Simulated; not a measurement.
# Rb2Au2Se2Tl, PBE: a self-consistent calculation at fixed positions

Program: an electronic-structure code (development build), plane waves with its own PAW datasets. The cell is a crystal's, with a point defect. It was generated, and needn't be a real material.

## Input

Lengths are in Å, energies in eV and positions fractional. Keys for the starting density, mixing and convergence are left out.

```yaml
crystal:
  lattice:
    - [3.724011, 4.294659, -0.029017]
    - [3.457304, -4.07657, -0.185043]
    - [0.212674, -0.126758, -6.900102]
  atoms:
    - { symbol: Rb, position: [0.374838, 0.608741, 0.751048] }
    - { symbol: Rb, position: [0.631871, 0.368434, 0.261293] }
    - { symbol: Au, position: [0.994673, 0.011582, 0.995636] }
    - { symbol: Au, position: [0.986364, 0.980351, 0.497954] }
    - { symbol: Se, position: [0.797712, 0.201498, 0.737099] }
    - { symbol: Se, position: [0.20802, 0.806158, 0.234492] }
    - { symbol: Tl, position: [0.624423, 0.877377, 0.115285] }
kpoints:
  mp_grid: { grid: [3, 4, 3], shift: [0.5, 0.0, 0.0] }
magnetization:
  spin_polarized: false
scf:
  occupations: { method: fermi_dirac, width: 0.0913 }
  lower_state_search: "off"
hamiltonian:
  pseudopotentials: { kind: paw }
  xc: pbe
basis:
  ecutwfc: 420
```

## Result

- Free energy: -55214.1772 eV per cell, -7887.7396 eV per atom (its zero depends on the PAW datasets)
- Energy extrapolated to zero smearing: -55214.1358 eV per cell
- Valence electrons: 101
- k-points at the start of the run: 19
- Spin: not polarised

Electrons near each atom are the smooth valence density's integral over a sphere (radii in Å: Rb 1.40, Au 1.40, Se 1.40, Tl 1.40). The spheres may overlap, only waves up to 11 Å⁻¹ are summed, and the values aren't ionic charges.

| Atom | Electrons |
|---|---|
| Rb 1 | 7.48 |
| Rb 2 | 7.56 |
| Au 3 | 18.31 |
| Au 4 | 17.88 |
| Se 5 | 15.22 |
| Se 6 | 15.32 |
| Tl 7 | 11.85 |

Long-wave Fourier components of the smooth valence density, as its integral over the cell times exp(-iG·r), in electrons:

| h k l | d, Å | Re | Im |
|---|---|---|---|
| 0 0 1 | 6.887 | 8.19 | -7.14 |
| 1 0 0 | 5.617 | 23.7 | 9.53 |
| 0 1 0 | 5.273 | 38.8 | 7.12 |
| 1 0 1 | 4.401 | -17.0 | 6.47 |
| 0 1 1 | 4.338 | 26.4 | -0.91 |
| 1 0 -1 | 4.306 | 7.44 | -3.31 |
| 1 -1 0 | 4.177 | 7.87 | 10.1 |
| 0 1 -1 | 4.050 | -15.4 | 9.54 |
| 1 -1 -1 | 3.636 | 18.3 | 6.24 |
| 1 1 0 | 3.580 | 52.2 | 1.80 |
| 1 -1 1 | 3.510 | -18.3 | 8.16 |
| 0 0 2 | 3.443 | -5.99 | -10.2 |
| 1 1 1 | 3.261 | -6.90 | 1.99 |
| 1 1 -1 | 3.098 | -3.80 | -7.93 |

This state isn't known to be the ground state.
